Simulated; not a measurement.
# I2N2U2, r2SCAN +U with spin-orbit coupling: a self-consistent calculation at fixed positions

Program: an electronic-structure code (development build), plane waves with its own PAW datasets. The cell matches entry 1537498 of the Crystallography Open Database, at 1.006 times its volume per atom.

## Input

Lengths are in Å, energies in eV and positions fractional. Keys for the starting density, mixing and convergence are left out.

```yaml
crystal:
  lattice:
    - [3.997693, 0.0, 0.0]
    - [0.0, 3.997693, 0.0]
    - [0.0, 0.0, 9.22375]
  atoms:
    - { symbol: I, position: [0.0, 0.5, 0.669] }
    - { symbol: I, position: [0.5, 0.0, 0.331] }
    - { symbol: "N", position: [0.0, 0.0, 0.0] }
    - { symbol: "N", position: [0.5, 0.5, 0.0] }
    - { symbol: U, position: [0.0, 0.5, 0.121], spin: 2, spin_axis: [0.0, 0.0, 1.0] }
    - { symbol: U, position: [0.5, 0.0, 0.879], spin: 2, spin_axis: [0.0, 0.0, 1.0] }
kpoints:
  mp_grid: { grid: [5, 5, 2], shift: [0.0, 0.0, 0.0] }
magnetization:
  noncollinear: true
  spin_orbit: true
scf:
  occupations: { method: methfessel_paxton, width: 0.023 }
hamiltonian:
  pseudopotentials: { kind: paw_fr }
  xc: r2scan
  hubbard:
    projectors: all-electron-ortho-atomic
    sites: [{ species: U, l: f, u_eff: 3.05 }]
basis:
  ecutwfc: 500
```

## Result

- Free energy: -43948.1554 eV per cell, -7324.6926 eV per atom (its zero depends on the PAW datasets)
- Energy extrapolated to zero smearing: -43948.1554 eV per cell
- Valence electrons: 72
- k-points at the start of the run: 12
- Spin: spinor wavefunctions
- Total spin moment of the cell: about (0.0, 0.0, 3.7) μB

Electrons near each atom are the smooth valence density's integral over a sphere (radii in Å: I 1.40, N 1.02, U 1.40). The spheres may overlap, only waves up to 11 Å⁻¹ are summed, and the values aren't ionic charges. The spin moments are the program's own, under a smooth weight round each atom that overlaps its neighbours', so an atom can show some of a neighbour's spin and they needn't add up to the total.

| Atom | Electrons | Spin moment (x, y, z), μB |
|---|---|---|
| I 1 | 15.16 | 0.00, 0.00, -0.01 |
| I 2 | 15.16 | 0.00, 0.00, -0.01 |
| N 3 | 5.09 | 0.00, 0.00, 0.04 |
| N 4 | 5.09 | 0.00, 0.00, 0.04 |
| U 5 | 10.94 | 0.00, 0.00, 1.60 |
| U 6 | 10.94 | 0.00, 0.00, 1.60 |

Eigenvalues of the Hubbard occupation matrices (spin and orbital together):

- U 5 5f: 0.02 0.02 0.03 0.03 0.04 0.05 0.06 0.07 0.07 0.07 0.10 0.11 0.99 0.99
- U 6 5f: 0.02 0.02 0.03 0.03 0.04 0.05 0.06 0.07 0.07 0.07 0.10 0.11 0.99 0.99

Long-wave Fourier components of the smooth valence density, as the integral over the cell of the density times exp(-iG·r), in electrons:

| h k l | d, Å | Re | Im |
|---|---|---|---|
| 0 0 1 | 9.224 | 12.2 | 0.00 |
| 0 0 2 | 4.612 | -4.15 | 0.00 |
| 0 1 1 | 3.668 | 0.00 | -10.8 |
| 0 1 -1 | 3.668 | 0.00 | 10.8 |
| 1 0 1 | 3.668 | 0.00 | 10.8 |
| 1 0 -1 | 3.668 | 0.00 | -10.8 |
| 0 0 3 | 3.075 | 20.5 | 0.00 |
| 0 1 2 | 3.021 | 0.00 | 28.4 |
| 0 1 -2 | 3.021 | 0.00 | -28.4 |
| 1 0 2 | 3.021 | 0.00 | -28.4 |
| 1 0 -2 | 3.021 | 0.00 | 28.4 |
| 1 1 0 | 2.827 | -22.3 | 0.00 |
| 1 -1 0 | 2.827 | -22.3 | 0.00 |
| 1 1 1 | 2.703 | 8.78 | 0.00 |

This state isn't known to be the ground state. An open f shell has many self-consistent states, and a run often ends in a higher one.
